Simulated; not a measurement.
# Li2La2Co2O8, PBEsol: a self-consistent calculation at fixed positions

Program: an electronic-structure code (development build), plane waves with its own PAW datasets. The cell is a known structure type with other elements put in, at an estimated volume. It was generated, and needn't be a real material.

## Input

Lengths are in Å, energies in eV and positions fractional. Keys for the starting density, mixing and convergence are left out.

```yaml
crystal:
  lattice:
    - [3.69337859, 0.0, 0.0]
    - [0.0, 3.69337859, 0.0]
    - [0.0, 0.0, 11.83168019]
  atoms:
    - { symbol: Li, position: [0.0, 0.0, 0.0], spin: 0.0 }
    - { symbol: Li, position: [0.5, 0.5, 0.0], spin: 0.0 }
    - { symbol: La, position: [0.0, 0.5, 0.3802], spin: 0.0 }
    - { symbol: La, position: [0.5, 0.0, 0.6198], spin: 0.0 }
    - { symbol: Co, position: [0.0, 0.5, 0.795], spin: 3.0 }
    - { symbol: Co, position: [0.5, 0.0, 0.205], spin: -3.0 }
    - { symbol: O, position: [0.0, 0.0, 0.757], spin: 0.0 }
    - { symbol: O, position: [0.5, 0.5, 0.757], spin: 0.0 }
    - { symbol: O, position: [0.5, 0.5, 0.243], spin: 0.0 }
    - { symbol: O, position: [0.0, 0.0, 0.243], spin: 0.0 }
    - { symbol: O, position: [0.0, 0.5, 0.582], spin: 0.0 }
    - { symbol: O, position: [0.5, 0.0, 0.418], spin: 0.0 }
    - { symbol: O, position: [0.0, 0.5, 0.941], spin: 0.0 }
    - { symbol: O, position: [0.5, 0.0, 0.059], spin: 0.0 }
kpoints:
  mp_grid: { grid: [5, 5, 2], shift: [0.5, 0.5, 0.5] }
magnetization:
  spin_polarized: true
scf:
  occupations: { method: cold, width: 0.0946 }
hamiltonian:
  pseudopotentials: { kind: paw }
  xc: pbesol
basis:
  ecutwfc: 420
```

## Result

- Free energy: -27409.4270 eV per cell, -1957.8162 eV per atom (its zero depends on the PAW datasets)
- Energy extrapolated to zero smearing: -27409.4317 eV per cell
- Valence electrons: 110
- k-points at the start of the run: 6
- Spin: collinear
- Total spin moment of the cell: about -0.1 μB

Electrons near each atom are the smooth valence density's integral over a sphere (radii in Å: Li 1.40, La 1.40, Co 1.39, O 0.95). The spheres may overlap, only waves up to 11 Å⁻¹ are summed, and the values aren't ionic charges. The spin moments are the program's own, from other spheres that don't overlap.

| Atom | Electrons | Spin moment, μB |
|---|---|---|
| Li 1 | 3.63 | 0.00 |
| Li 2 | 3.63 | 0.00 |
| La 3 | 8.30 | -0.01 |
| La 4 | 8.30 | 0.01 |
| Co 5 | 17.91 | 0.64 |
| Co 6 | 17.91 | -0.64 |
| O 7 | 5.65 | 0.06 |
| O 8 | 5.65 | 0.06 |
| O 9 | 5.65 | -0.06 |
| O 10 | 5.65 | -0.06 |
| O 11 | 5.60 | -0.01 |
| O 12 | 5.60 | 0.01 |
| O 13 | 5.68 | 0.07 |
| O 14 | 5.68 | -0.07 |

Long-wave Fourier components of the smooth valence density, as its integral over the cell times exp(-iG·r), in electrons:

| h k l | d, Å | Re | Im |
|---|---|---|---|
| 0 0 1 | 11.832 | 1.89 | 0.00 |
| 0 0 2 | 5.916 | -28.1 | 0.00 |
| 0 0 3 | 3.944 | -7.36 | 0.00 |
| 0 1 1 | 3.526 | 0.00 | -26.8 |
| 0 1 -1 | 3.526 | 0.00 | 26.8 |
| 1 0 1 | 3.526 | 0.00 | 26.8 |
| 1 0 -1 | 3.526 | 0.00 | -26.8 |
| 0 1 2 | 3.133 | 0.00 | -20.5 |
| 0 1 -2 | 3.133 | 0.00 | 20.5 |
| 1 0 2 | 3.133 | 0.00 | 20.5 |
| 1 0 -2 | 3.133 | 0.00 | -20.5 |
| 0 0 4 | 2.958 | 20.4 | 0.00 |
| 0 1 3 | 2.696 | 0.00 | 4.69 |
| 0 1 -3 | 2.696 | 0.00 | -4.69 |

This state isn't known to be the ground state.
